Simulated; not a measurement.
# CaZn2As2, r2SCAN: a self-consistent calculation at fixed positions

Program: an electronic-structure code (development build), plane waves with its own PAW datasets. The cell is a known structure type with other elements put in, at an estimated volume. It was generated, and needn't be a real material.

## Input

Lengths are in Å, energies in eV and positions fractional. Keys for the starting density, mixing and convergence are left out.

```yaml
crystal:
  lattice:
    - [2.153345, 3.729703, 0.0]
    - [-2.153345, 3.729703, 0.0]
    - [0.0, 0.0, 7.075277]
  atoms:
    - { symbol: Ca, position: [0.0, 0.0, 0.0] }
    - { symbol: Zn, position: [0.3333, 0.3334, 0.6342] }
    - { symbol: Zn, position: [0.6667, 0.6666, 0.3658] }
    - { symbol: As, position: [0.3333, 0.3334, 0.2507] }
    - { symbol: As, position: [0.6667, 0.6666, 0.7493] }
kpoints:
  mp_grid: { grid: [5, 5, 3], shift: [0.0, 0.0, 0.5] }
magnetization:
  spin_polarized: false
scf:
  occupations: { method: fermi_dirac }
  lower_state_search: "off"
hamiltonian:
  pseudopotentials: { kind: paw }
  xc: r2scan
basis:
  ecutwfc: 500
```

## Result

- Free energy: -18205.9384 eV per cell, -3641.1877 eV per atom (its zero depends on the PAW datasets)
- Energy extrapolated to zero smearing: -18205.9373 eV per cell
- Valence electrons: 64
- k-points at the start of the run: 24
- Spin: not polarised

Electrons near each atom are the smooth valence density's integral over a sphere (radii in Å: Ca 1.40, Zn 1.40, As 1.40). The spheres may overlap, only waves up to 11 Å⁻¹ are summed, and the values aren't ionic charges.

| Atom | Electrons |
|---|---|
| Ca 1 | 8.40 |
| Zn 2 | 11.12 |
| Zn 3 | 11.12 |
| As 4 | 14.18 |
| As 5 | 14.18 |

Long-wave Fourier components of the smooth valence density, as its integral over the cell times exp(-iG·r), in electrons:

| h k l | d, Å | Re | Im |
|---|---|---|---|
| 0 0 1 | 7.075 | -6.20 | 0.00 |
| 1 0 0 | 3.730 | -14.3 | 0.00 |
| 1 1 0 | 3.730 | -14.3 | 0.00 |
| 0 1 0 | 3.730 | -14.3 | 0.00 |
| 0 0 2 | 3.538 | -18.1 | 0.00 |
| 1 0 1 | 3.299 | 4.71 | 0.00 |
| 1 0 -1 | 3.299 | 19.1 | 0.00 |
| 1 1 1 | 3.299 | 19.1 | 0.00 |
| 1 1 -1 | 3.299 | 4.71 | 0.00 |
| 0 1 1 | 3.299 | 4.72 | 0.00 |
| 0 1 -1 | 3.299 | 19.1 | 0.00 |
| 1 0 2 | 2.567 | 1.63 | 0.00 |
| 1 0 -2 | 2.567 | 27.8 | 0.00 |
| 1 1 2 | 2.567 | 27.8 | 0.00 |

This state isn't known to be the ground state.
